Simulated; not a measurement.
# S2Cl8Gd4, r2SCAN: a self-consistent calculation at fixed positions

Program: an electronic-structure code (development build), plane waves with its own PAW datasets. The cell is a known structure type with other elements put in, at an estimated volume. It was generated, and needn't be a real material.

## Input

Lengths are in Å, energies in eV and positions fractional. Keys for the starting density, mixing and convergence are left out.

```yaml
crystal:
  lattice:
    - [0.0, 6.48930742, 0.0]
    - [7.71190664, -3.2446532, 0.0]
    - [0.99878239, 0.0, -7.05579125]
  atoms:
    - { symbol: S, position: [0.9336, 0.0, 0.75] }
    - { symbol: S, position: [0.0664, 0.0, 0.25] }
    - { symbol: Cl, position: [0.30485, 0.8225, 0.9248] }
    - { symbol: Cl, position: [0.48235, 0.1775, 0.5752] }
    - { symbol: Cl, position: [0.69515, 0.1775, 0.0752] }
    - { symbol: Cl, position: [0.51765, 0.8225, 0.4248] }
    - { symbol: Cl, position: [0.13941, 0.44102, 0.6807] }
    - { symbol: Cl, position: [0.69839, 0.55898, 0.8193] }
    - { symbol: Cl, position: [0.86059, 0.55898, 0.3193] }
    - { symbol: Cl, position: [0.30161, 0.44102, 0.1807] }
    - { symbol: Gd, position: [0.31489, 0.21498, 0.92196] }
    - { symbol: Gd, position: [0.09991, 0.78502, 0.57804] }
    - { symbol: Gd, position: [0.68511, 0.78502, 0.07804] }
    - { symbol: Gd, position: [0.90009, 0.21498, 0.42196] }
kpoints:
  mp_grid: { grid: [3, 3, 3], shift: [0.0, 0.5, 0.5] }
magnetization:
  spin_polarized: false
scf:
  occupations: { method: fermi_dirac, width: 0.0716 }
  lower_state_search: standard
hamiltonian:
  pseudopotentials: { kind: paw }
  xc: r2scan
total_charge: -2
basis:
  ecutwfc: 500
```

## Result

- Free energy: -47853.3078 eV per cell, -3418.0934 eV per atom (its zero depends on the PAW datasets)
- Energy extrapolated to zero smearing: -47853.0768 eV per cell
- Valence electrons: 142
- k-points at the start of the run: 10
- Spin: not polarised

Electrons near each atom are the smooth valence density's integral over a sphere (radii in Å: S 1.32, Cl 1.28, Gd 1.40). The spheres may overlap, only waves up to 11 Å⁻¹ are summed, and the values aren't ionic charges.

| Atom | Electrons |
|---|---|
| S 1 | 5.48 |
| S 2 | 5.48 |
| Cl 3 | 6.30 |
| Cl 4 | 6.30 |
| Cl 5 | 6.30 |
| Cl 6 | 6.30 |
| Cl 7 | 6.30 |
| Cl 8 | 6.30 |
| Cl 9 | 6.30 |
| Cl 10 | 6.30 |
| Gd 11 | 15.77 |
| Gd 12 | 15.77 |
| Gd 13 | 15.77 |
| Gd 14 | 15.77 |

Long-wave Fourier components of the smooth valence density, as its integral over the cell times exp(-iG·r), in electrons:

| h k l | d, Å | Re | Im |
|---|---|---|---|
| 0 1 0 | 7.636 | 12.4 | 0.00 |
| 1 0 0 | 5.973 | 9.68 | 0.00 |
| 1 -1 0 | 5.973 | 9.68 | 0.00 |
| 1 0 1 | 4.687 | -8.08 | 0.00 |
| 1 -1 -1 | 4.687 | 8.08 | 0.00 |
| 1 0 -1 | 4.440 | -45.5 | 0.00 |
| 1 -1 1 | 4.440 | 45.5 | 0.00 |
| 1 1 0 | 4.005 | -5.97 | 0.00 |
| 1 -2 0 | 4.005 | -5.97 | 0.00 |
| 0 2 0 | 3.818 | -35.1 | 0.00 |
| 1 1 1 | 3.661 | -33.1 | 0.00 |
| 1 -2 -1 | 3.661 | 33.1 | 0.00 |
| 0 0 2 | 3.528 | 18.3 | 0.00 |
| 0 1 2 | 3.389 | 33.8 | 0.00 |

This state isn't known to be the ground state.
